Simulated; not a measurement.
# F2Ba2O2Pd, PBE with spin-orbit coupling: a self-consistent calculation at fixed positions

Program: an electronic-structure code (development build), plane waves with its own PAW datasets. The cell matches entry 7117865 of the Crystallography Open Database, at 1.014 times its volume per atom.

## Input

Lengths are in Å, energies in eV and positions fractional. Keys for the starting density, mixing and convergence are left out.

```yaml
crystal:
  lattice:
    - [0.0, 4.159674, 0.0]
    - [4.159674, 0.0, 0.0]
    - [2.079837, 2.079837, -7.056666]
  atoms:
    - { symbol: F, position: [0.75, 0.25, 0.5] }
    - { symbol: F, position: [0.25, 0.75, 0.5] }
    - { symbol: Ba, position: [0.3652, 0.3652, 0.2696] }
    - { symbol: Ba, position: [0.6348, 0.6348, 0.7304] }
    - { symbol: O, position: [0.5, 0.0, 0.0] }
    - { symbol: O, position: [0.0, 0.5, 0.0] }
    - { symbol: Pd, position: [0.0, 0.0, 0.0] }
kpoints:
  mp_grid: { grid: [5, 5, 3], shift: [0.5, 0.5, 0.0] }
magnetization:
  noncollinear: true
  spin_orbit: true
scf:
  occupations: { method: fermi_dirac }
hamiltonian:
  pseudopotentials: { kind: paw_fr }
  xc: pbe
basis:
  ecutwfc: 420
```

## Result

- Free energy: -21642.3747 eV per cell, -3091.7678 eV per atom (its zero depends on the PAW datasets)
- Energy extrapolated to zero smearing: -21642.3369 eV per cell
- Valence electrons: 64
- k-points at the start of the run: 24
- Spin: spinor wavefunctions, with every site's spin moment under 0.01 μB

Electrons near each atom are the smooth valence density's integral over a sphere (radii in Å: F 0.96, Ba 1.40, O 0.95, Pd 1.40). The spheres may overlap, only waves up to 11 Å⁻¹ are summed, and the values aren't ionic charges.

| Atom | Electrons |
|---|---|
| F 1 | 6.71 |
| F 2 | 6.71 |
| Ba 3 | 7.41 |
| Ba 4 | 7.41 |
| O 5 | 5.61 |
| O 6 | 5.61 |
| Pd 7 | 17.37 |

Long-wave Fourier components of the smooth valence density, as its integral over the cell times exp(-iG·r), in electrons:

| h k l | d, Å | Re | Im |
|---|---|---|---|
| 0 0 1 | 7.057 | 12.5 | 0.00 |
| 0 1 0 | 3.990 | 6.79 | 0.00 |
| 0 1 1 | 3.990 | 6.79 | 0.00 |
| 1 0 0 | 3.990 | 6.79 | 0.00 |
| 1 0 1 | 3.990 | 6.79 | 0.00 |
| 0 0 2 | 3.528 | 26.0 | 0.00 |
| 0 1 2 | 3.116 | 18.0 | 0.00 |
| 0 1 -1 | 3.116 | 18.0 | 0.00 |
| 1 0 2 | 3.116 | 18.0 | 0.00 |
| 1 0 -1 | 3.116 | 18.0 | 0.00 |
| 1 1 1 | 2.941 | -1.78 | 0.00 |
| 1 -1 0 | 2.941 | -1.78 | 0.00 |
| 1 1 0 | 2.715 | 12.1 | 0.00 |
| 1 1 2 | 2.715 | 12.1 | 0.00 |

This state isn't known to be the ground state.
